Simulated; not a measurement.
# Pd3Tl3Ce3, a composed functional: a self-consistent calculation at fixed positions

Program: an electronic-structure code (development build), plane waves with its own PAW datasets. The cell is a slab in vacuum. It was generated, and needn't be a real material.

## Input

Lengths are in Å, energies in eV and positions fractional. Keys for the starting density, mixing and convergence are left out.

```yaml
crystal:
  lattice:
    - [8.921496, 0.0, 0.0]
    - [-1.702861, -8.698782, 0.0]
    - [0.0, 0.0, 19.54076732]
  atoms:
    - { symbol: Pd, position: [0.92039, 0.856877, 0.47567692] }
    - { symbol: Tl, position: [0.207803, 0.005632, 0.44709308] }
    - { symbol: Tl, position: [0.662523, 0.626796, 0.47110261] }
    - { symbol: Tl, position: [0.711913, 0.989289, 0.56501196] }
    - { symbol: Pd, position: [0.134842, 0.462939, 0.55969199] }
    - { symbol: Pd, position: [0.468213, 0.094534, 0.55316477] }
    - { symbol: Ce, position: [0.361687, 0.74954, 0.5590243] }
    - { symbol: Ce, position: [0.398123, 0.398025, 0.43498804] }
    - { symbol: Ce, position: [0.770777, 0.377597, 0.55585937] }
kpoints:
  mp_grid: { grid: [2, 2, 1], shift: [0.5, 0.0, 0.0] }
magnetization:
  spin_polarized: false
scf:
  occupations: { method: fermi_dirac }
  lower_state_search: "off"
hamiltonian:
  pseudopotentials: { kind: paw }
  xc:
    exchange: { pbe: { weight: 1.0, kappa: 1.133, mu: 0.227 } }
    correlation: pbesol
efield:
  axis: 3
  dipole_correction: true
basis:
  ecutwfc: 420
```

## Result

- Free energy: -75216.8493 eV per cell, -8357.4277 eV per atom (its zero depends on the PAW datasets)
- Energy extrapolated to zero smearing: -75216.1837 eV per cell
- Valence electrons: 129
- k-points at the start of the run: 2
- Spin: not polarised

Electrons near each atom are the smooth valence density's integral over a sphere (radii in Å: Pd 1.40, Tl 1.40, Ce 1.40). The spheres may overlap, only waves up to 11 Å⁻¹ are summed, and the values aren't ionic charges.

| Atom | Electrons |
|---|---|
| Pd 1 | 17.09 |
| Tl 2 | 11.24 |
| Tl 3 | 11.42 |
| Tl 4 | 11.33 |
| Pd 5 | 17.09 |
| Pd 6 | 17.20 |
| Ce 7 | 9.27 |
| Ce 8 | 9.30 |
| Ce 9 | 9.26 |

Long-wave Fourier components of the smooth valence density, as its integral over the cell times exp(-iG·r), in electrons:

| h k l | d, Å | Re | Im |
|---|---|---|---|
| 0 0 1 | 19.541 | -120 | 11.8 |
| 0 0 2 | 9.770 | 95.6 | -20.6 |
| 1 0 0 | 8.755 | -9.97 | -1.48 |
| 0 1 0 | 8.699 | 7.97 | 5.84 |
| 1 0 1 | 7.990 | 6.32 | -2.74 |
| 1 0 -1 | 7.990 | 10.8 | 3.94 |
| 0 1 1 | 7.947 | -3.60 | -6.51 |
| 0 1 -1 | 7.947 | -12.0 | -6.41 |
| 1 -1 0 | 6.865 | 3.35 | -5.56 |
| 1 0 2 | 6.520 | -1.45 | 8.17 |
| 1 0 -2 | 6.520 | -8.23 | -4.59 |
| 0 0 3 | 6.514 | -62.4 | 24.4 |
| 0 1 2 | 6.497 | -0.98 | 8.51 |
| 0 1 -2 | 6.497 | 15.4 | 7.68 |

This state isn't known to be the ground state.
